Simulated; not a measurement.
# S4Cs2Fe2, r2SCAN: a self-consistent calculation at fixed positions

Program: an electronic-structure code (development build), plane waves with its own PAW datasets. The cell is strained, with displaced atoms. It was generated, and needn't be a real material.

## Input

Lengths are in Å, energies in eV and positions fractional. Keys for the starting density, mixing and convergence are left out.

```yaml
crystal:
  lattice:
    - [-0.023186, -0.002403, 5.581031]
    - [7.209158, 0.001662, -0.030502]
    - [3.617561, 6.103703, -2.808408]
  atoms:
    - { symbol: S, position: [0.018098, 0.244458, 0.977035] }
    - { symbol: S, position: [0.995682, 0.79278, 0.979714] }
    - { symbol: Cs, position: [0.306705, 0.698085, 0.66155] }
    - { symbol: Cs, position: [0.635727, 0.309243, 0.330303] }
    - { symbol: Fe, position: [0.259197, 0.00376, 0.039742] }
    - { symbol: Fe, position: [0.702935, 0.001458, 0.974787] }
    - { symbol: S, position: [0.627073, 0.845302, 0.273438] }
    - { symbol: S, position: [0.327839, 0.138783, 0.722883] }
kpoints:
  mp_grid: { grid: [4, 3, 3], shift: [0.5, 0.0, 0.0] }
magnetization:
  spin_polarized: true
scf:
  occupations: { method: gaussian, width: 0.0431 }
hamiltonian:
  pseudopotentials: { kind: paw }
  xc: r2scan
basis:
  ecutwfc: 500
```

## Result

- Free energy: -23974.0794 eV per cell, -2996.7599 eV per atom (its zero depends on the PAW datasets)
- Energy extrapolated to zero smearing: -23974.0794 eV per cell
- Valence electrons: 74
- k-points at the start of the run: 18
- Spin: collinear
- Total spin moment of the cell: about 0.0 μB

Electrons near each atom are the smooth valence density's integral over a sphere (radii in Å: S 1.32, Cs 1.40, Fe 1.40). The spheres may overlap, only waves up to 11 Å⁻¹ are summed, and the values aren't ionic charges. The spin moments are the program's own, from other spheres that don't overlap.

| Atom | Electrons | Spin moment, μB |
|---|---|---|
| S 1 | 5.59 | -0.07 |
| S 2 | 5.43 | 0.01 |
| Cs 3 | 6.68 | 0.00 |
| Cs 4 | 6.67 | 0.00 |
| Fe 5 | 16.49 | -2.86 |
| Fe 6 | 15.88 | 3.12 |
| S 7 | 5.62 | -0.02 |
| S 8 | 5.51 | 0.04 |

Long-wave Fourier components of the smooth valence density, as the integral over the cell of the density times exp(-iG·r), in electrons:

| h k l | d, Å | Re | Im |
|---|---|---|---|
| 0 1 1 | 6.208 | 28.4 | -1.31 |
| 0 1 0 | 6.206 | 32.1 | -0.25 |
| 0 0 1 | 6.102 | 30.0 | -0.11 |
| 1 0 -1 | 5.077 | -2.15 | -3.23 |
| 1 0 0 | 5.074 | -6.86 | -2.85 |
| 1 -1 -1 | 4.431 | 4.53 | 1.17 |
| 1 1 0 | 4.395 | -2.53 | -0.62 |
| 0 2 1 | 3.604 | 31.9 | -0.64 |
| 1 -1 -2 | 3.587 | 4.57 | 0.54 |
| 1 -1 0 | 3.584 | -5.69 | -1.32 |
| 1 1 -1 | 3.567 | -3.37 | -0.67 |
| 1 1 1 | 3.566 | -10.3 | -0.83 |
| 0 1 2 | 3.543 | 25.7 | -2.42 |
| 0 1 -1 | 3.542 | 26.8 | -0.17 |

This state isn't known to be the ground state.
